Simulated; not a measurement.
# CaC2H6O, r2SCAN: a self-consistent calculation at fixed positions

Program: an electronic-structure code (development build), plane waves with its own PAW datasets. The system is an isolated atom, molecule or cluster in a periodic box.

## Input

Lengths are in Å, energies in eV and positions fractional. Keys for the starting density, mixing and convergence are left out.

```yaml
crystal:
  lattice:
    - [13.719177, 0.0, 0.0]
    - [0.0, 13.719177, 0.0]
    - [0.0, 0.0, 13.719177]
  atoms:
    - { symbol: Ca, position: [0.5, 0.5, 0.5] }
    - { symbol: C, position: [0.659989735, 0.5, 0.565726473] }
    - { symbol: H, position: [0.65574172, 0.5, 0.645063659] }
    - { symbol: H, position: [0.698491761, 0.435048034, 0.541002581] }
    - { symbol: H, position: [0.698491761, 0.564951966, 0.541002581] }
    - { symbol: C, position: [0.420005133, 0.638555175, 0.565726473] }
    - { symbol: H, position: [0.42212914, 0.634876286, 0.645063659] }
    - { symbol: H, position: [0.457004173, 0.70437489, 0.541002581] }
    - { symbol: H, position: [0.344504067, 0.639422924, 0.541002581] }
    - { symbol: O, position: [0.429924775, 0.37862615, 0.557576161] }
kpoints:
  mp_grid: { grid: [1, 1, 1], shift: [0.0, 0.0, 0.0] }
magnetization:
  spin_polarized: false
scf:
  occupations: { method: fermi_dirac }
  lower_state_search: "off"
hamiltonian:
  pseudopotentials: { kind: paw }
  xc: r2scan
basis:
  ecutwfc: 500
```

## Result

- Free energy: -2984.4827 eV per cell, -298.4483 eV per atom (its zero depends on the PAW datasets)
- Energy extrapolated to zero smearing: -2984.2704 eV per cell
- Valence electrons: 30
- k-points at the start of the run: 1
- Spin: not polarised

Electrons near each atom are the smooth valence density's integral over a sphere (radii in Å: Ca 1.40, C 1.06, H 0.66, O 0.95). The spheres may overlap, only waves up to 11 Å⁻¹ are summed, and the values aren't ionic charges.

| Atom | Electrons |
|---|---|
| Ca 1 | 8.68 |
| C 2 | 4.33 |
| H 3 | 0.86 |
| H 4 | 0.87 |
| H 5 | 0.87 |
| C 6 | 4.33 |
| H 7 | 0.86 |
| H 8 | 0.87 |
| H 9 | 0.87 |
| O 10 | 5.38 |

Long-wave Fourier components of the smooth valence density, as its integral over the cell times exp(-iG·r), in electrons:

| h k l | d, Å | Re | Im |
|---|---|---|---|
| 0 0 1 | 13.719 | -27.4 | 8.12 |
| 0 1 0 | 13.719 | -24.5 | 1.05 |
| 1 0 0 | 13.719 | -24.0 | -0.15 |
| 0 1 1 | 9.701 | 21.8 | -6.92 |
| 0 1 -1 | 9.701 | 23.1 | 5.48 |
| 1 0 1 | 9.701 | 21.9 | -5.67 |
| 1 0 -1 | 9.701 | 22.1 | 6.18 |
| 1 1 0 | 9.701 | 20.1 | -2.37 |
| 1 -1 0 | 9.701 | 18.6 | -1.12 |
| 1 1 1 | 7.921 | -17.2 | 6.49 |
| 1 1 -1 | 7.921 | -19.7 | -2.91 |
| 1 -1 1 | 7.921 | -17.0 | 5.01 |
| 1 -1 -1 | 7.921 | -17.7 | -2.87 |
| 0 0 2 | 6.860 | 20.7 | -13.2 |

This state isn't known to be the ground state.
